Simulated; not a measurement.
# H12B4, a composed functional: a self-consistent calculation at fixed positions

Program: an electronic-structure code (development build), plane waves with its own PAW datasets. The cell is a slab in vacuum. It was generated, and needn't be a real material.

## Input

Lengths are in Å, energies in eV and positions fractional. Keys for the starting density, mixing and convergence are left out.

```yaml
crystal:
  lattice:
    - [7.611017, 0.0, 0.0]
    - [0.261817, 6.343949, 0.0]
    - [0.0, 0.0, 19.02899982]
  atoms:
    - { symbol: H, position: [0.267023, 0.51151, 0.45090688] }
    - { symbol: H, position: [0.375241, 0.004733, 0.44668664] }
    - { symbol: H, position: [0.874533, 0.491525, 0.44807012] }
    - { symbol: H, position: [0.78029, 0.992767, 0.45767176] }
    - { symbol: H, position: [0.82421, 0.380174, 0.54176236] }
    - { symbol: H, position: [0.208013, 0.891922, 0.50964788] }
    - { symbol: H, position: [0.696159, 0.637603, 0.51182812] }
    - { symbol: H, position: [0.32047, 0.112033, 0.54235397] }
    - { symbol: H, position: [0.592449, 0.348453, 0.52177579] }
    - { symbol: H, position: [0.463079, 0.863024, 0.53342171] }
    - { symbol: H, position: [0.9517, 0.645704, 0.52844206] }
    - { symbol: H, position: [0.072523, 0.152103, 0.52173904] }
    - { symbol: B, position: [0.689524, 0.454149, 0.55331336] }
    - { symbol: B, position: [0.376871, 0.946243, 0.50662739] }
    - { symbol: B, position: [0.854667, 0.533481, 0.50694095] }
    - { symbol: B, position: [0.181833, 0.030329, 0.54914395] }
kpoints:
  mp_grid: { grid: [3, 3, 1], shift: [0.0, 0.0, 0.0] }
magnetization:
  spin_polarized: false
scf:
  occupations: { method: fermi_dirac, width: 0.0162 }
  lower_state_search: "off"
hamiltonian:
  pseudopotentials: { kind: paw }
  xc: { exchange: b88, correlation: pbe }
efield:
  axis: 3
  dipole_correction: true
  amplitude: 0.088
basis:
  ecutwfc: 420
```

## Result

- Free energy: -804.5234 eV per cell, -50.2827 eV per atom (its zero depends on the PAW datasets)
- Energy extrapolated to zero smearing: -804.5205 eV per cell
- Valence electrons: 24
- k-points at the start of the run: 5
- Spin: not polarised

Electrons near each atom are the smooth valence density's integral over a sphere (radii in Å: H 0.66, B 1.15). The spheres may overlap, only waves up to 11 Å⁻¹ are summed, and the values aren't ionic charges.

| Atom | Electrons |
|---|---|
| H 1 | 0.48 |
| H 2 | 0.76 |
| H 3 | 0.79 |
| H 4 | 0.48 |
| H 5 | 0.95 |
| H 6 | 0.87 |
| H 7 | 0.71 |
| H 8 | 0.86 |
| H 9 | 0.77 |
| H 10 | 1.00 |
| H 11 | 0.84 |
| H 12 | 0.73 |
| B 13 | 3.33 |
| B 14 | 3.71 |
| B 15 | 3.82 |
| B 16 | 3.31 |

Long-wave Fourier components of the smooth valence density, as its integral over the cell times exp(-iG·r), in electrons:

| h k l | d, Å | Re | Im |
|---|---|---|---|
| 0 0 1 | 19.029 | -23.0 | 2.07 |
| 0 0 2 | 9.514 | 20.1 | -3.79 |
| 1 0 0 | 7.604 | -0.07 | 0.45 |
| 1 0 1 | 7.061 | -0.11 | -0.47 |
| 1 0 -1 | 7.061 | 0.21 | -0.39 |
| 0 1 0 | 6.344 | 0.09 | 0.19 |
| 0 0 3 | 6.343 | -16.1 | 4.93 |
| 0 1 1 | 6.018 | 0.34 | -0.26 |
| 0 1 -1 | 6.018 | -0.57 | -0.27 |
| 1 0 2 | 5.940 | 0.25 | 0.46 |
| 1 0 -2 | 5.940 | -0.29 | 0.31 |
| 0 1 2 | 5.278 | -0.63 | 0.44 |
| 0 1 -2 | 5.278 | 0.98 | 0.50 |
| 1 1 0 | 4.973 | -2.15 | -9.71 |

This state isn't known to be the ground state.
